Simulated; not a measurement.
# Pb4Cr2O10, a composed functional: a self-consistent calculation at fixed positions

Program: an electronic-structure code (development build), plane waves with its own PAW datasets. The cell matches entry 9000199 of the Crystallography Open Database, at 1.024 times its volume per atom.

## Input

Lengths are in Å, energies in eV and positions fractional. Keys for the starting density, mixing and convergence are left out.

```yaml
crystal:
  lattice:
    - [7.05623431, 2.86009069, 0.0]
    - [7.05623431, -2.86009069, 0.0]
    - [3.06525117, 0.0, -6.50809478]
  atoms:
    - { symbol: Pb, position: [0.4794, 0.4794, 0.7672] }
    - { symbol: Pb, position: [0.5206, 0.5206, 0.2328] }
    - { symbol: Pb, position: [0.8569, 0.8569, 0.613] }
    - { symbol: Pb, position: [0.1431, 0.1431, 0.387] }
    - { symbol: Cr, position: [0.1693, 0.1693, 0.8407] }
    - { symbol: Cr, position: [0.8307, 0.8307, 0.1593] }
    - { symbol: O, position: [0.093, 0.093, 0.1016] }
    - { symbol: O, position: [0.907, 0.907, 0.8984] }
    - { symbol: O, position: [0.2989, 0.2989, 0.7995] }
    - { symbol: O, position: [0.7011, 0.7011, 0.2005] }
    - { symbol: O, position: [0.3793, 0.9103, 0.7338] }
    - { symbol: O, position: [0.0897, 0.6207, 0.2662] }
    - { symbol: O, position: [0.6207, 0.0897, 0.2662] }
    - { symbol: O, position: [0.9103, 0.3793, 0.7338] }
    - { symbol: O, position: [0.7413, 0.2587, 0.5] }
    - { symbol: O, position: [0.2587, 0.7413, 0.5] }
kpoints:
  mp_grid: { grid: [4, 4, 3], shift: [0.5, 0.5, 0.0] }
magnetization:
  spin_polarized: false
scf:
  occupations: { method: fermi_dirac }
  lower_state_search: "off"
hamiltonian:
  pseudopotentials: { kind: paw }
  xc: { exchange: { slater: 0.11, rpbe: 0.89 }, correlation: pbe }
basis:
  ecutwfc: 420
```

## Result

- Free energy: -59917.6647 eV per cell, -3744.8540 eV per atom (its zero depends on the PAW datasets)
- Energy extrapolated to zero smearing: -59917.6644 eV per cell
- Valence electrons: 144
- k-points at the start of the run: 16
- Spin: not polarised

Electrons near each atom are the smooth valence density's integral over a sphere (radii in Å: Pb 1.40, Cr 1.40, O 0.95). The spheres may overlap, only waves up to 11 Å⁻¹ are summed, and the values aren't ionic charges.

| Atom | Electrons |
|---|---|
| Pb 1 | 11.89 |
| Pb 2 | 11.89 |
| Pb 3 | 11.83 |
| Pb 4 | 11.83 |
| Cr 5 | 16.24 |
| Cr 6 | 16.24 |
| O 7 | 5.63 |
| O 8 | 5.63 |
| O 9 | 5.62 |
| O 10 | 5.62 |
| O 11 | 5.66 |
| O 12 | 5.66 |
| O 13 | 5.66 |
| O 14 | 5.66 |
| O 15 | 5.64 |
| O 16 | 5.64 |

Long-wave Fourier components of the smooth valence density, as its integral over the cell times exp(-iG·r), in electrons:

| h k l | d, Å | Re | Im |
|---|---|---|---|
| 0 0 1 | 6.508 | -3.02 | 0.00 |
| 1 1 0 | 6.384 | 5.33 | 0.00 |
| 1 1 1 | 6.015 | -4.28 | 0.00 |
| 0 1 0 | 5.220 | 9.91 | 0.00 |
| 1 0 0 | 5.220 | 9.91 | 0.00 |
| 0 1 1 | 4.470 | 17.2 | 0.00 |
| 1 0 1 | 4.470 | 17.2 | 0.00 |
| 1 1 -1 | 3.816 | -16.8 | 0.00 |
| 0 1 -1 | 3.764 | -14.6 | 0.00 |
| 1 0 -1 | 3.764 | -14.6 | 0.00 |
| 1 1 2 | 3.582 | 25.6 | 0.00 |
| 1 2 1 | 3.567 | -8.83 | 0.00 |
| 2 1 1 | 3.567 | -8.83 | 0.00 |
| 2 2 1 | 3.519 | -27.4 | 0.00 |

This state isn't known to be the ground state.
